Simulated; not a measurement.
# B2Os3Lu, r2SCAN: a self-consistent calculation at fixed positions

Program: an electronic-structure code (development build), plane waves with its own PAW datasets. The cell is strained, with displaced atoms. It was generated, and needn't be a real material.

## Input

Lengths are in Å, energies in eV and positions fractional. Keys for the starting density, mixing and convergence are left out.

```yaml
crystal:
  lattice:
    - [5.570224, -0.166395, 0.131461]
    - [-2.929215, 4.871668, -0.051221]
    - [0.07384, 0.00941, 3.2039]
  atoms:
    - { symbol: B, position: [0.333972, 0.718833, 0.935434] }
    - { symbol: B, position: [0.61923, 0.264632, 0.934491] }
    - { symbol: Os, position: [0.491019, 0.023158, 0.518523] }
    - { symbol: Os, position: [0.530403, 0.495466, 0.549801] }
    - { symbol: Os, position: [0.952684, 0.430989, 0.51637] }
    - { symbol: Lu, position: [0.959015, 0.007899, 0.008493] }
kpoints:
  mp_grid: { grid: [4, 4, 6], shift: [0.5, 0.5, 0.0] }
magnetization:
  spin_polarized: false
scf:
  occupations: { method: fermi_dirac }
  lower_state_search: "off"
hamiltonian:
  pseudopotentials: { kind: paw }
  xc: r2scan
basis:
  ecutwfc: 500
```

## Result

- Free energy: -49247.2206 eV per cell, -8207.8701 eV per atom (its zero depends on the PAW datasets)
- Energy extrapolated to zero smearing: -49247.1498 eV per cell
- Valence electrons: 79
- k-points at the start of the run: 48
- Spin: not polarised

Electrons near each atom are the smooth valence density's integral over a sphere (radii in Å: B 1.15, Os 1.40, Lu 1.40). The spheres may overlap, only waves up to 11 Å⁻¹ are summed, and the values aren't ionic charges.

| Atom | Electrons |
|---|---|
| B 1 | 2.95 |
| B 2 | 4.02 |
| Os 3 | 15.85 |
| Os 4 | 15.00 |
| Os 5 | 15.25 |
| Lu 6 | 22.92 |

Long-wave Fourier components of the smooth valence density, as its integral over the cell times exp(-iG·r), in electrons:

| h k l | d, Å | Re | Im |
|---|---|---|---|
| 1 -1 0 | 4.936 | 4.48 | 2.49 |
| 0 1 0 | 4.782 | 8.79 | -8.65 |
| 1 0 0 | 4.685 | 4.72 | 10.4 |
| 0 0 1 | 3.201 | -7.95 | 5.55 |
| 1 -2 0 | 2.840 | 8.24 | 0.44 |
| 2 -1 0 | 2.779 | 8.27 | 13.5 |
| 1 -1 1 | 2.733 | 23.4 | 6.11 |
| 1 0 1 | 2.698 | 21.7 | -3.58 |
| 1 1 0 | 2.696 | 11.4 | -2.25 |
| 0 1 1 | 2.670 | 23.1 | 0.66 |
| 0 1 -1 | 2.650 | 21.7 | 7.08 |
| 1 -1 -1 | 2.641 | 20.8 | 7.64 |
| 1 0 -1 | 2.591 | 21.7 | 4.49 |
| 2 -2 0 | 2.468 | 32.2 | 6.55 |

This state isn't known to be the ground state.
